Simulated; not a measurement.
# AgSb, r2SCAN: a self-consistent calculation at fixed positions

Program: an electronic-structure code (development build), plane waves with its own PAW datasets. The cell is a known structure type with other elements put in, at an estimated volume. It was generated, and needn't be a real material.

## Input

Lengths are in Å, energies in eV and positions fractional. Keys for the starting density, mixing and convergence are left out.

```yaml
crystal:
  lattice:
    - [3.627285, 0.0, 0.0]
    - [0.0, 3.627285, 0.0]
    - [0.0, 0.0, 3.627285]
  atoms:
    - { symbol: Ag, position: [0.0, 0.0, 0.0] }
    - { symbol: Sb, position: [0.5, 0.5, 0.5] }
kpoints:
  mp_grid: { grid: [5, 5, 5], shift: [0.5, 0.5, 0.5] }
magnetization:
  spin_polarized: false
scf:
  occupations: { method: fermi_dirac }
  lower_state_search: "off"
hamiltonian:
  pseudopotentials: { kind: paw }
  xc: r2scan
basis:
  ecutwfc: 500
```

## Result

- Free energy: -14102.4599 eV per cell, -7051.2300 eV per atom (its zero depends on the PAW datasets)
- Energy extrapolated to zero smearing: -14102.4401 eV per cell
- Valence electrons: 34
- k-points at the start of the run: 10
- Spin: not polarised

Electrons near each atom are the smooth valence density's integral over a sphere (radii in Å: Ag 1.40, Sb 1.40). The spheres may overlap, only waves up to 11 Å⁻¹ are summed, and the values aren't ionic charges.

| Atom | Electrons |
|---|---|
| Ag 1 | 17.95 |
| Sb 2 | 12.93 |

Long-wave Fourier components of the smooth valence density, as its integral over the cell times exp(-iG·r), in electrons:

| h k l | d, Å | Re | Im |
|---|---|---|---|
| 0 0 1 | 3.627 | 4.05 | 0.00 |
| 0 1 0 | 3.627 | 4.05 | 0.00 |
| 1 0 0 | 3.627 | 4.05 | 0.00 |
| 0 1 1 | 2.565 | 18.8 | 0.00 |
| 0 1 -1 | 2.565 | 18.8 | 0.00 |
| 1 0 1 | 2.565 | 18.8 | 0.00 |
| 1 0 -1 | 2.565 | 18.8 | 0.00 |
| 1 1 0 | 2.565 | 18.8 | 0.00 |
| 1 -1 0 | 2.565 | 18.8 | 0.00 |
| 1 1 1 | 2.094 | 2.76 | 0.00 |
| 1 1 -1 | 2.094 | 2.76 | 0.00 |
| 1 -1 1 | 2.094 | 2.76 | 0.00 |
| 1 -1 -1 | 2.094 | 2.76 | 0.00 |
| 0 0 2 | 1.814 | 12.5 | 0.00 |

This state isn't known to be the ground state.
